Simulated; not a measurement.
# SnHgK2Se4, r2SCAN: a self-consistent calculation at fixed positions

Program: an electronic-structure code (development build), plane waves with its own PAW datasets. The cell is strained, with displaced atoms. It was generated, and needn't be a real material.

## Input

Lengths are in Å, energies in eV and positions fractional. Keys for the starting density, mixing and convergence are left out.

```yaml
crystal:
  lattice:
    - [-4.092846, 4.043975, 3.499397]
    - [4.136394, -4.061066, 3.569795]
    - [4.102344, 4.070565, -3.519239]
  atoms:
    - { symbol: Sn, position: [0.486981, 0.510438, 0.99731] }
    - { symbol: Hg, position: [0.952612, 0.994277, 0.991572] }
    - { symbol: K, position: [0.455827, 0.950446, 0.476795] }
    - { symbol: K, position: [0.98982, 0.50165, 0.503851] }
    - { symbol: Se, position: [0.564603, 0.55708, 0.669293] }
    - { symbol: Se, position: [0.481401, 0.118917, 0.9955] }
    - { symbol: Se, position: [0.876959, 0.901721, 0.330234] }
    - { symbol: Se, position: [0.103064, 0.457624, 0.008028] }
kpoints:
  mp_grid: { grid: [4, 4, 3], shift: [0.5, 0.5, 0.5] }
magnetization:
  spin_polarized: false
scf:
  occupations: { method: gaussian, width: 0.0891 }
  lower_state_search: "off"
hamiltonian:
  pseudopotentials: { kind: paw }
  xc: r2scan
basis:
  ecutwfc: 500
```

## Result

- Free energy: -44870.3847 eV per cell, -5608.7981 eV per atom (its zero depends on the PAW datasets)
- Energy extrapolated to zero smearing: -44870.3847 eV per cell
- Valence electrons: 116
- k-points at the start of the run: 24
- Spin: not polarised

Electrons near each atom are the smooth valence density's integral over a sphere (radii in Å: Sn 1.40, Hg 1.40, K 1.40, Se 1.40). The spheres may overlap, only waves up to 11 Å⁻¹ are summed, and the values aren't ionic charges.

| Atom | Electrons |
|---|---|
| Sn 1 | 12.35 |
| Hg 2 | 18.52 |
| K 3 | 7.84 |
| K 4 | 7.82 |
| Se 5 | 15.09 |
| Se 6 | 14.96 |
| Se 7 | 15.07 |
| Se 8 | 15.05 |

Long-wave Fourier components of the smooth valence density, as its integral over the cell times exp(-iG·r), in electrons:

| h k l | d, Å | Re | Im |
|---|---|---|---|
| 0 0 1 | 5.788 | 29.1 | -0.12 |
| 1 -1 0 | 5.774 | 23.9 | 7.81 |
| 0 1 0 | 5.397 | 0.43 | 3.39 |
| 0 1 -1 | 5.343 | 0.53 | 0.49 |
| 1 0 -1 | 5.332 | 0.38 | 7.17 |
| 1 0 0 | 5.317 | -0.46 | 7.77 |
| 1 -1 -1 | 4.119 | 5.66 | 3.36 |
| 1 -1 1 | 4.057 | 11.3 | 7.24 |
| 1 1 -1 | 3.534 | -10.4 | 10.7 |
| 1 -2 0 | 3.275 | 9.08 | -27.5 |
| 0 1 1 | 3.273 | 5.63 | -33.9 |
| 1 0 -2 | 3.250 | 6.91 | -26.5 |
| 1 -2 1 | 3.247 | 7.84 | -36.3 |
| 1 0 1 | 3.240 | 5.09 | -25.7 |

This state isn't known to be the ground state.
